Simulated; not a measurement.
# Bi4Th2, a composed functional: a self-consistent calculation at fixed positions

Program: an electronic-structure code (development build), plane waves with its own PAW datasets. The cell is strained, with displaced atoms. It was generated, and needn't be a real material.

## Input

Lengths are in Å, energies in eV and positions fractional. Keys for the starting density, mixing and convergence are left out.

```yaml
crystal:
  lattice:
    - [4.492188, -0.007287, -0.020282]
    - [-0.007287, 4.515414, -0.016696]
    - [-0.041982, -0.034559, 9.419674]
  atoms:
    - { symbol: Bi, position: [0.004949, 0.98086, 0.015446] }
    - { symbol: Bi, position: [0.483294, 0.485145, 0.991549] }
    - { symbol: Bi, position: [0.507099, 0.99808, 0.629402] }
    - { symbol: Bi, position: [0.98226, 0.482495, 0.369173] }
    - { symbol: Th, position: [0.521742, 0.000211, 0.287955] }
    - { symbol: Th, position: [0.986904, 0.488199, 0.719448] }
kpoints:
  mp_grid: { grid: [4, 4, 2], shift: [0.5, 0.0, 0.5] }
magnetization:
  spin_polarized: false
scf:
  occupations: { method: methfessel_paxton, width: 0.0948 }
  lower_state_search: "off"
hamiltonian:
  pseudopotentials: { kind: paw }
  xc:
    exchange: { pbe: { weight: 1.0, kappa: 1.151, mu: 0.2032 } }
    correlation: { pbe: { weight: 1.0, beta: 0.0797 } }
basis:
  ecutwfc: 420
```

## Result

- Free energy: -75878.3733 eV per cell, -12646.3955 eV per atom (its zero depends on the PAW datasets)
- Energy extrapolated to zero smearing: -75878.3719 eV per cell
- Valence electrons: 84
- k-points at the start of the run: 16
- Spin: not polarised

Electrons near each atom are the smooth valence density's integral over a sphere (radii in Å: Bi 1.40, Th 1.40). The spheres may overlap, only waves up to 11 Å⁻¹ are summed, and the values aren't ionic charges.

| Atom | Electrons |
|---|---|
| Bi 1 | 12.89 |
| Bi 2 | 12.89 |
| Bi 3 | 13.01 |
| Bi 4 | 13.02 |
| Th 5 | 8.51 |
| Th 6 | 8.48 |

Long-wave Fourier components of the smooth valence density, as the integral over the cell of the density times exp(-iG·r), in electrons:

| h k l | d, Å | Re | Im |
|---|---|---|---|
| 0 0 1 | 9.419 | 4.14 | -0.59 |
| 0 0 2 | 4.710 | 7.62 | -0.37 |
| 0 1 0 | 4.515 | 0.06 | -1.32 |
| 1 0 0 | 4.492 | 0.03 | 1.76 |
| 0 1 -1 | 4.083 | -0.14 | -0.53 |
| 1 0 -1 | 4.069 | -0.47 | 1.93 |
| 0 1 1 | 4.060 | -0.78 | 2.67 |
| 1 0 1 | 4.040 | 1.25 | -7.54 |
| 0 1 -2 | 3.271 | -1.04 | 16.7 |
| 1 0 -2 | 3.265 | 0.27 | -13.2 |
| 0 1 2 | 3.247 | 1.37 | -15.4 |
| 1 0 2 | 3.236 | -1.07 | 8.80 |
| 1 -1 0 | 3.190 | -8.50 | -0.17 |
| 1 1 0 | 3.179 | -8.26 | 0.77 |

This state isn't known to be the ground state.
